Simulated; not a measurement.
# Si2ThOs2, r2SCAN: a self-consistent calculation at fixed positions

Program: an electronic-structure code (development build), plane waves with its own PAW datasets. The cell is strained, with displaced atoms. It was generated, and needn't be a real material.

## Input

Lengths are in Å, energies in eV and positions fractional. Keys for the starting density, mixing and convergence are left out.

```yaml
crystal:
  lattice:
    - [-0.046518, 4.095159, -0.018025]
    - [4.151882, -0.046518, -0.003726]
    - [2.057044, 2.045423, -4.940956]
  atoms:
    - { symbol: Si, position: [0.319405, 0.344414, 0.274202] }
    - { symbol: Si, position: [0.633542, 0.646305, 0.759224] }
    - { symbol: Th, position: [0.019651, 0.950341, 0.022519] }
    - { symbol: Os, position: [0.773899, 0.221674, 0.523526] }
    - { symbol: Os, position: [0.24435, 0.831387, 0.46169] }
kpoints:
  mp_grid: { grid: [5, 5, 4], shift: [0.5, 0.5, 0.5] }
magnetization:
  spin_polarized: false
scf:
  occupations: { method: fermi_dirac }
  lower_state_search: "off"
hamiltonian:
  pseudopotentials: { kind: paw }
  xc: r2scan
basis:
  ecutwfc: 500
```

## Result

- Free energy: -37318.3196 eV per cell, -7463.6639 eV per atom (its zero depends on the PAW datasets)
- Energy extrapolated to zero smearing: -37318.2754 eV per cell
- Valence electrons: 52
- k-points at the start of the run: 50
- Spin: not polarised

Electrons near each atom are the smooth valence density's integral over a sphere (radii in Å: Si 1.40, Th 1.40, Os 1.40). The spheres may overlap, only waves up to 11 Å⁻¹ are summed, and the values aren't ionic charges.

| Atom | Electrons |
|---|---|
| Si 1 | 5.22 |
| Si 2 | 4.13 |
| Th 3 | 8.63 |
| Os 4 | 15.48 |
| Os 5 | 15.57 |

Long-wave Fourier components of the smooth valence density, as its integral over the cell times exp(-iG·r), in electrons:

| h k l | d, Å | Re | Im |
|---|---|---|---|
| 0 0 1 | 4.930 | -18.0 | -2.28 |
| 0 1 1 | 3.829 | -0.61 | 1.64 |
| 0 1 0 | 3.823 | 10.9 | 0.45 |
| 1 0 1 | 3.793 | -3.92 | -1.58 |
| 1 0 0 | 3.770 | 5.69 | -1.16 |
| 1 -1 0 | 2.948 | -10.8 | -3.10 |
| 1 1 1 | 2.883 | -12.0 | 3.49 |
| 0 1 2 | 2.579 | 2.84 | 0.00 |
| 0 1 -1 | 2.574 | -4.26 | 3.05 |
| 1 0 2 | 2.574 | 10.4 | -0.83 |
| 1 0 -1 | 2.552 | 5.14 | 0.19 |
| 1 -1 1 | 2.536 | 13.9 | 0.54 |
| 1 -1 -1 | 2.525 | 16.7 | 0.18 |
| 1 1 2 | 2.497 | 17.2 | -2.18 |

This state isn't known to be the ground state.
